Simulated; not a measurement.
# S4Cu4Hg4I4Se, PBE: a self-consistent calculation at fixed positions

Program: an electronic-structure code (development build), plane waves with its own PAW datasets. The cell is a crystal's, with a point defect. It was generated, and needn't be a real material.

## Input

Lengths are in Å, energies in eV and positions fractional. Keys for the starting density, mixing and convergence are left out.

```yaml
crystal:
  lattice:
    - [7.152405, -0.109374, 0.021292]
    - [-0.127069, 8.064883, 0.205051]
    - [0.02073, 0.171839, 7.162084]
  atoms:
    - { symbol: S, position: [0.110107, 0.154736, 0.299383] }
    - { symbol: S, position: [0.891335, 0.847198, 0.803994] }
    - { symbol: S, position: [0.393451, 0.656608, 0.80229] }
    - { symbol: S, position: [0.609971, 0.345632, 0.29987] }
    - { symbol: Cu, position: [0.418117, 0.136023, 0.380991] }
    - { symbol: Cu, position: [0.578625, 0.86488, 0.891097] }
    - { symbol: Cu, position: [0.076222, 0.634932, 0.883042] }
    - { symbol: Cu, position: [0.916593, 0.370077, 0.387766] }
    - { symbol: Hg, position: [0.028133, 0.039841, 0.002519] }
    - { symbol: Hg, position: [0.970232, 0.958417, 0.498854] }
    - { symbol: Hg, position: [0.473258, 0.546574, 0.499131] }
    - { symbol: Hg, position: [0.530008, 0.456004, 0.999019] }
    - { symbol: I, position: [0.406125, 0.128619, 0.770432] }
    - { symbol: I, position: [0.59176, 0.874128, 0.272918] }
    - { symbol: I, position: [0.101844, 0.626538, 0.273559] }
    - { symbol: I, position: [0.902787, 0.372593, 0.776989] }
    - { symbol: Se, position: [0.723669, 0.718905, 0.629824] }
kpoints:
  mp_grid: { grid: [3, 3, 3], shift: [0.0, 0.0, 0.0] }
magnetization:
  spin_polarized: false
scf:
  occupations: { method: fermi_dirac }
  lower_state_search: "off"
hamiltonian:
  pseudopotentials: { kind: paw }
  xc: pbe
basis:
  ecutwfc: 420
```

## Result

- Free energy: -120880.7677 eV per cell, -7110.6334 eV per atom (its zero depends on the PAW datasets)
- Energy extrapolated to zero smearing: -120880.6752 eV per cell
- Valence electrons: 264
- k-points at the start of the run: 14
- Spin: not polarised

Electrons near each atom are the smooth valence density's integral over a sphere (radii in Å: S 1.32, Cu 1.40, Hg 1.40, I 1.40, Se 1.40). The spheres may overlap, only waves up to 11 Å⁻¹ are summed, and the values aren't ionic charges.

| Atom | Electrons |
|---|---|
| S 1 | 5.51 |
| S 2 | 5.94 |
| S 3 | 5.54 |
| S 4 | 5.51 |
| Cu 5 | 18.64 |
| Cu 6 | 18.71 |
| Cu 7 | 18.60 |
| Cu 8 | 18.56 |
| Hg 9 | 18.67 |
| Hg 10 | 18.74 |
| Hg 11 | 18.71 |
| Hg 12 | 18.67 |
| I 13 | 15.13 |
| I 14 | 15.13 |
| I 15 | 15.12 |
| I 16 | 15.12 |
| Se 17 | 15.62 |

Long-wave Fourier components of the smooth valence density, as its integral over the cell times exp(-iG·r), in electrons:

| h k l | d, Å | Re | Im |
|---|---|---|---|
| 0 1 0 | 8.055 | -3.10 | 15.2 |
| 0 0 1 | 7.155 | -9.40 | 9.74 |
| 1 0 0 | 7.150 | -3.16 | 15.0 |
| 0 1 1 | 5.486 | -15.6 | 7.36 |
| 1 -1 0 | 5.432 | 13.0 | -1.47 |
| 1 1 0 | 5.266 | -13.1 | -5.57 |
| 0 1 -1 | 5.223 | 20.7 | 13.1 |
| 1 0 1 | 5.075 | -9.42 | -9.48 |
| 1 0 -1 | 5.040 | 12.2 | -8.16 |
| 1 -1 -1 | 4.386 | -10.5 | -5.47 |
| 1 1 1 | 4.319 | 12.1 | -1.51 |
| 1 -1 1 | 4.269 | -7.30 | 13.4 |
| 1 1 -1 | 4.167 | 4.25 | 16.2 |
| 0 2 0 | 4.027 | 26.0 | -4.81 |

This state isn't known to be the ground state.
